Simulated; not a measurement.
# MnGa6Gd2, r2SCAN: a self-consistent calculation at fixed positions

Program: an electronic-structure code (development build), plane waves with its own PAW datasets. The cell is disordered. It was generated, and needn't be a real material.

## Input

Lengths are in Å, energies in eV and positions fractional. Keys for the starting density, mixing and convergence are left out.

```yaml
crystal:
  lattice:
    - [5.848428, -0.984942, 1.041366]
    - [-0.120757, 5.492988, 0.428621]
    - [-0.273185, -0.543925, 5.354883]
  atoms:
    - { symbol: Mn, position: [0.27494, 0.818092, 0.472308] }
    - { symbol: Ga, position: [0.03443, 0.169193, 0.162163] }
    - { symbol: Ga, position: [0.962285, 0.059828, 0.676058] }
    - { symbol: Ga, position: [0.531836, 0.543461, 0.145643] }
    - { symbol: Ga, position: [0.662369, 0.093899, 0.422046] }
    - { symbol: Ga, position: [0.620934, 0.974293, 0.988333] }
    - { symbol: Ga, position: [0.339504, 0.160807, 0.806513] }
    - { symbol: Gd, position: [0.680812, 0.586989, 0.622578] }
    - { symbol: Gd, position: [0.080618, 0.673858, 0.999916] }
kpoints:
  mp_grid: { grid: [3, 4, 4], shift: [0.5, 0.5, 0.5] }
magnetization:
  spin_polarized: false
scf:
  occupations: { method: fermi_dirac }
  lower_state_search: standard
hamiltonian:
  pseudopotentials: { kind: paw }
  xc: r2scan
basis:
  ecutwfc: 500
```

## Result

- Free energy: -45320.1975 eV per cell, -5035.5775 eV per atom (its zero depends on the PAW datasets)
- Energy extrapolated to zero smearing: -45320.0117 eV per cell
- Valence electrons: 129
- k-points at the start of the run: 24
- Spin: not polarised

Electrons near each atom are the smooth valence density's integral over a sphere (radii in Å: Mn 1.40, Ga 1.40, Gd 1.40). The spheres may overlap, only waves up to 11 Å⁻¹ are summed, and the values aren't ionic charges.

| Atom | Electrons |
|---|---|
| Mn 1 | 14.36 |
| Ga 2 | 12.16 |
| Ga 3 | 12.34 |
| Ga 4 | 12.10 |
| Ga 5 | 12.37 |
| Ga 6 | 12.29 |
| Ga 7 | 12.33 |
| Gd 8 | 15.97 |
| Gd 9 | 15.94 |

Long-wave Fourier components of the smooth valence density, as its integral over the cell times exp(-iG·r), in electrons:

| h k l | d, Å | Re | Im |
|---|---|---|---|
| 1 0 0 | 5.877 | -4.73 | 3.65 |
| 0 1 0 | 5.430 | 18.0 | 7.72 |
| 0 0 1 | 5.337 | 4.14 | 5.61 |
| 1 -1 0 | 4.375 | 3.04 | 0.03 |
| 1 0 1 | 4.252 | 6.41 | -6.14 |
| 0 1 1 | 3.809 | -5.61 | 3.86 |
| 0 1 -1 | 3.803 | -6.61 | -7.45 |
| 1 0 -1 | 3.706 | 7.10 | -9.03 |
| 1 1 0 | 3.689 | 12.6 | -6.22 |
| 1 -1 1 | 3.564 | 18.8 | 14.6 |
| 1 -1 -1 | 3.227 | -11.6 | -6.06 |
| 1 1 1 | 3.167 | -16.0 | 2.38 |
| 2 0 0 | 2.938 | 5.97 | -25.7 |
| 1 1 -1 | 2.918 | -16.3 | 25.7 |

This state isn't known to be the ground state.
